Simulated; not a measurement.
# Au3In3La3, r2SCANh: a self-consistent calculation at fixed positions

Program: an electronic-structure code (development build), plane waves with its own PAW datasets. The cell is strained, with displaced atoms. It was generated, and needn't be a real material.

## Input

Lengths are in Å, energies in eV and positions fractional. Keys for the starting density, mixing and convergence are left out.

```yaml
crystal:
  lattice:
    - [7.744565, 0.003809, -0.000896]
    - [-3.868984, 6.67035, -0.014342]
    - [-0.0005, -0.009537, 4.313347]
  atoms:
    - { symbol: Au, position: [0.020903, 0.99468, 0.496778] }
    - { symbol: In, position: [0.228334, 0.011544, 0.008284] }
    - { symbol: In, position: [0.723396, 0.714843, 0.987131] }
    - { symbol: In, position: [0.023266, 0.276668, 0.972199] }
    - { symbol: Au, position: [0.382857, 0.679947, 0.984328] }
    - { symbol: Au, position: [0.661423, 0.325603, 0.028965] }
    - { symbol: La, position: [0.584955, 0.998435, 0.508981] }
    - { symbol: La, position: [0.429962, 0.448821, 0.507286] }
    - { symbol: La, position: [0.004516, 0.599157, 0.457924] }
kpoints:
  mp_grid: { grid: [2, 2, 3], shift: [0, 0, 0] }
magnetization:
  spin_polarized: false
scf:
  occupations: { method: fermi_dirac, width: 0.0181 }
hamiltonian:
  pseudopotentials: { kind: paw }
  xc: r2scanh
basis:
  ecutwfc: 500
```

## Result

The hybrid ran on the mesh above. Its free energy and density were then corrected to a 3×3×4 mesh, by adding the change that an r2SCAN run showed between the two meshes.

- Free energy: -75122.2340 eV per cell, -8346.9149 eV per atom (its zero depends on the PAW datasets)
- Valence electrons: 129
- k-points at the start of the run: 8
- Spin: not polarised

Electrons near each atom are the smooth valence density's integral over a sphere (radii in Å: Au 1.40, In 1.40, La 1.40). The spheres may overlap, only waves up to 11 Å⁻¹ are summed, and the values aren't ionic charges.

| Atom | Electrons |
|---|---|
| Au 1 | 17.98 |
| In 2 | 11.58 |
| In 3 | 11.70 |
| In 4 | 11.50 |
| Au 5 | 18.13 |
| Au 6 | 17.98 |
| La 7 | 8.16 |
| La 8 | 8.28 |
| La 9 | 8.18 |

Long-wave Fourier components of the smooth valence density, as its integral over the cell times exp(-iG·r), in electrons:

| h k l | d, Å | Re | Im |
|---|---|---|---|
| 1 0 0 | 6.701 | -0.42 | -0.46 |
| 1 -1 0 | 6.695 | 10.7 | -0.86 |
| 0 1 0 | 6.672 | 2.41 | 2.28 |
| 0 0 1 | 4.313 | 24.8 | -0.60 |
| 2 -1 0 | 3.872 | 24.2 | -7.07 |
| 1 1 0 | 3.859 | 25.1 | -16.8 |
| 1 -2 0 | 3.856 | 24.3 | -15.7 |
| 1 0 -1 | 3.631 | -20.1 | 2.94 |
| 0 1 -1 | 3.630 | -14.4 | -2.72 |
| 1 -1 1 | 3.629 | -16.8 | 5.08 |
| 1 0 1 | 3.623 | -16.2 | 1.96 |
| 1 -1 -1 | 3.623 | -4.11 | 0.45 |
| 0 1 1 | 3.615 | -18.0 | -1.50 |
| 2 0 0 | 3.351 | 10.0 | -10.2 |

This state isn't known to be the ground state.
